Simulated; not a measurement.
# Os4As8, PBE: a self-consistent calculation at fixed positions

Program: an electronic-structure code (development build), plane waves with its own PAW datasets. The cell is a known structure type with other elements put in, at an estimated volume. It was generated, and needn't be a real material.

## Input

Lengths are in Å, energies in eV and positions fractional. Keys for the starting density, mixing and convergence are left out.

```yaml
crystal:
  lattice:
    - [5.981033, 0.0, 0.0]
    - [0.0, 5.997628, 0.0]
    - [-2.396275, 0.0, 5.59175]
  atoms:
    - { symbol: Os, position: [0.282, 0.0, 0.293] }
    - { symbol: Os, position: [0.718, 0.5, 0.207] }
    - { symbol: Os, position: [0.718, 0.0, 0.707] }
    - { symbol: Os, position: [0.282, 0.5, 0.793] }
    - { symbol: As, position: [0.338, 0.366, 0.182] }
    - { symbol: As, position: [0.662, 0.866, 0.318] }
    - { symbol: As, position: [0.662, 0.634, 0.818] }
    - { symbol: As, position: [0.338, 0.134, 0.682] }
    - { symbol: As, position: [0.151, 0.625, 0.37] }
    - { symbol: As, position: [0.849, 0.125, 0.13] }
    - { symbol: As, position: [0.849, 0.375, 0.63] }
    - { symbol: As, position: [0.151, 0.875, 0.87] }
kpoints:
  mp_grid: { grid: [4, 3, 3], shift: [0.5, 0.0, 0.5] }
magnetization:
  spin_polarized: false
scf:
  occupations: { method: fermi_dirac, width: 0.0769 }
  lower_state_search: "off"
hamiltonian:
  pseudopotentials: { kind: paw }
  xc: pbe
basis:
  ecutwfc: 420
```

## Result

- Free energy: -84387.1019 eV per cell, -7032.2585 eV per atom (its zero depends on the PAW datasets)
- Energy extrapolated to zero smearing: -84387.0204 eV per cell
- Valence electrons: 184
- k-points at the start of the run: 12
- Spin: not polarised

Electrons near each atom are the smooth valence density's integral over a sphere (radii in Å: Os 1.40, As 1.40). The spheres may overlap, only waves up to 11 Å⁻¹ are summed, and the values aren't ionic charges.

| Atom | Electrons |
|---|---|
| Os 1 | 15.31 |
| Os 2 | 15.31 |
| Os 3 | 15.31 |
| Os 4 | 15.31 |
| As 5 | 14.64 |
| As 6 | 14.64 |
| As 7 | 14.64 |
| As 8 | 14.64 |
| As 9 | 14.36 |
| As 10 | 14.36 |
| As 11 | 14.36 |
| As 12 | 14.36 |

Long-wave Fourier components of the smooth valence density, as the integral over the cell of the density times exp(-iG·r), in electrons:

| h k l | d, Å | Re | Im |
|---|---|---|---|
| 1 0 0 | 5.497 | -7.69 | 0.00 |
| 0 1 1 | 4.090 | -2.64 | 0.00 |
| 0 1 -1 | 4.090 | -2.64 | 0.00 |
| 1 1 0 | 4.053 | -2.84 | 0.00 |
| 1 -1 0 | 4.053 | 2.84 | 0.00 |
| 1 1 -1 | 3.856 | 21.4 | 0.00 |
| 1 -1 -1 | 3.856 | 21.4 | 0.00 |
| 1 0 -2 | 3.018 | -6.52 | 0.00 |
| 0 2 0 | 2.999 | 31.8 | 0.00 |
| 1 1 1 | 2.905 | 22.0 | 0.00 |
| 1 -1 1 | 2.905 | 22.0 | 0.00 |
| 0 0 2 | 2.796 | -56.6 | 0.00 |
| 2 0 0 | 2.749 | -59.6 | 0.00 |
| 1 1 -2 | 2.696 | 18.5 | 0.00 |

This state isn't known to be the ground state.
